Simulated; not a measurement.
# F2Pr2S2, LDA +U: a self-consistent calculation at fixed positions

Program: an electronic-structure code (development build), plane waves with its own PAW datasets. The cell is a known structure type with other elements put in, at an estimated volume. It was generated, and needn't be a real material.

## Input

Lengths are in Å, energies in eV and positions fractional. Keys for the starting density, mixing and convergence are left out.

```yaml
crystal:
  lattice:
    - [4.059452, 0.0, 0.0]
    - [0.0, 4.059452, 0.0]
    - [0.0, 0.0, 7.003605]
  atoms:
    - { symbol: F, position: [0.75, 0.25, 0.0] }
    - { symbol: F, position: [0.25, 0.75, 0.0] }
    - { symbol: Pr, position: [0.25, 0.25, 0.2305], spin: 2.0 }
    - { symbol: Pr, position: [0.75, 0.75, 0.7695], spin: -2.0 }
    - { symbol: S, position: [0.25, 0.25, 0.648] }
    - { symbol: S, position: [0.75, 0.75, 0.352] }
kpoints:
  mp_grid: { grid: [5, 5, 3], shift: [0.5, 0.5, 0.0] }
magnetization:
  spin_polarized: true
scf:
  occupations: { method: fermi_dirac }
hamiltonian:
  pseudopotentials: { kind: paw }
  xc: lda
  hubbard:
    projectors: all-electron-ortho-atomic
    sites: [{ species: Pr, l: f, u_eff: 2.07 }]
    double_counting: amf
basis:
  ecutwfc: 420
```

## Result

- Free energy: -16844.9087 eV per cell, -2807.4848 eV per atom (its zero depends on the PAW datasets)
- Energy extrapolated to zero smearing: -16844.9080 eV per cell
- Valence electrons: 52
- k-points at the start of the run: 12
- Spin: collinear
- Total spin moment of the cell: about 0.0 μB

Electrons near each atom are the smooth valence density's integral over a sphere (radii in Å: F 0.96, Pr 1.40, S 1.32). The spheres may overlap, only waves up to 11 Å⁻¹ are summed, and the values aren't ionic charges. The spin moments are the program's own, from other spheres that don't overlap.

| Atom | Electrons | Spin moment, μB |
|---|---|---|
| F 1 | 6.67 | 0.00 |
| F 2 | 6.67 | 0.00 |
| Pr 3 | 10.27 | 1.93 |
| Pr 4 | 10.27 | -1.93 |
| S 5 | 5.32 | 0.01 |
| S 6 | 5.32 | -0.01 |

Long-wave Fourier components of the smooth valence density, as its integral over the cell times exp(-iG·r), in electrons:

| h k l | d, Å | Re | Im |
|---|---|---|---|
| 0 0 1 | 7.004 | 9.73 | 0.00 |
| 0 1 1 | 3.512 | -8.04 | 0.00 |
| 0 1 -1 | 3.512 | 8.04 | 0.00 |
| 1 0 1 | 3.512 | -8.04 | 0.00 |
| 1 0 -1 | 3.512 | 8.04 | 0.00 |
| 0 0 2 | 3.502 | -3.35 | 0.00 |
| 1 1 0 | 2.870 | -4.77 | 0.00 |
| 1 -1 0 | 2.870 | 4.77 | 0.00 |
| 1 1 1 | 2.656 | 11.5 | 0.00 |
| 1 1 -1 | 2.656 | 11.5 | 0.00 |
| 1 -1 1 | 2.656 | -11.5 | 0.00 |
| 1 -1 -1 | 2.656 | -11.5 | 0.00 |
| 0 1 2 | 2.652 | -6.19 | 0.00 |
| 0 1 -2 | 2.652 | 6.19 | 0.00 |

This state isn't known to be the ground state. An open f shell has many self-consistent states, and a run often ends in a higher one.
